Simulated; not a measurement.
# O6Se2Ag5N2, r2SCAN: a self-consistent calculation at fixed positions

Program: an electronic-structure code (development build), plane waves with its own PAW datasets. The cell is a crystal's, with a point defect. It was generated, and needn't be a real material.

## Input

Lengths are in Å, energies in eV and positions fractional. Keys for the starting density, mixing and convergence are left out.

```yaml
crystal:
  lattice:
    - [4.088247, 2.349731, 3.781346]
    - [-4.18513, 2.417209, 3.846]
    - [0.009996, -4.828285, 3.853205]
  atoms:
    - { symbol: O, position: [0.188052, 0.135278, 0.849833] }
    - { symbol: O, position: [0.859019, 0.188223, 0.133232] }
    - { symbol: O, position: [0.134773, 0.845165, 0.173555] }
    - { symbol: O, position: [0.35257, 0.65068, 0.684086] }
    - { symbol: O, position: [0.634808, 0.691537, 0.351694] }
    - { symbol: O, position: [0.680814, 0.350865, 0.641762] }
    - { symbol: Se, position: [0.017182, 0.984664, 0.99004] }
    - { symbol: Se, position: [0.491591, 0.487753, 0.520369] }
    - { symbol: Ag, position: [0.999899, 0.833278, 0.511629] }
    - { symbol: Ag, position: [0.53338, 0.984133, 0.839537] }
    - { symbol: Ag, position: [0.833689, 0.52967, 0.978415] }
    - { symbol: Ag, position: [0.020382, 0.321874, 0.477812] }
    - { symbol: Ag, position: [0.472054, 0.034534, 0.341864] }
    - { symbol: "N", position: [0.854879, 0.852493, 0.847919] }
    - { symbol: "N", position: [0.361259, 0.343186, 0.355708] }
kpoints:
  mp_grid: { grid: [3, 3, 3], shift: [0.0, 0.0, 0.5] }
magnetization:
  spin_polarized: false
scf:
  occupations: { method: fermi_dirac }
  lower_state_search: "off"
hamiltonian:
  pseudopotentials: { kind: paw }
  xc: r2scan
total_charge: 1
basis:
  ecutwfc: 500
```

## Result

- Free energy: -53148.9323 eV per cell, -3543.2622 eV per atom (its zero depends on the PAW datasets)
- Energy extrapolated to zero smearing: -53148.7792 eV per cell
- Valence electrons: 172
- k-points at the start of the run: 14
- Spin: not polarised

Electrons near each atom are the smooth valence density's integral over a sphere (radii in Å: O 0.95, Se 1.40, Ag 1.40, N 1.02). The spheres may overlap, only waves up to 11 Å⁻¹ are summed, and the values aren't ionic charges.

| Atom | Electrons |
|---|---|
| O 1 | 5.84 |
| O 2 | 5.66 |
| O 3 | 5.92 |
| O 4 | 5.78 |
| O 5 | 5.62 |
| O 6 | 5.89 |
| Se 7 | 18.35 |
| Se 8 | 18.02 |
| Ag 9 | 17.90 |
| Ag 10 | 17.97 |
| Ag 11 | 17.87 |
| Ag 12 | 17.91 |
| Ag 13 | 18.01 |
| N 14 | 5.11 |
| N 15 | 5.01 |

Long-wave Fourier components of the smooth valence density, as its integral over the cell times exp(-iG·r), in electrons:

| h k l | d, Å | Re | Im |
|---|---|---|---|
| 0 1 0 | 6.138 | 18.3 | 1.24 |
| 0 0 1 | 6.136 | -16.6 | 4.47 |
| 1 0 0 | 6.003 | 8.65 | 10.6 |
| 0 1 1 | 4.511 | 14.9 | 4.57 |
| 1 0 1 | 4.477 | 10.1 | 13.7 |
| 1 1 0 | 4.467 | -2.67 | -10.6 |
| 0 1 -1 | 4.186 | 26.5 | 8.52 |
| 1 -1 0 | 4.136 | 4.28 | -17.2 |
| 1 0 -1 | 4.127 | 20.3 | 17.8 |
| 1 1 1 | 3.826 | -9.67 | -9.59 |
| 1 -1 1 | 3.439 | -10.4 | -8.95 |
| 1 1 -1 | 3.429 | -5.57 | -14.8 |
| 1 -1 -1 | 3.421 | -4.55 | -12.9 |
| 0 2 0 | 3.069 | 28.9 | 17.2 |

This state isn't known to be the ground state.
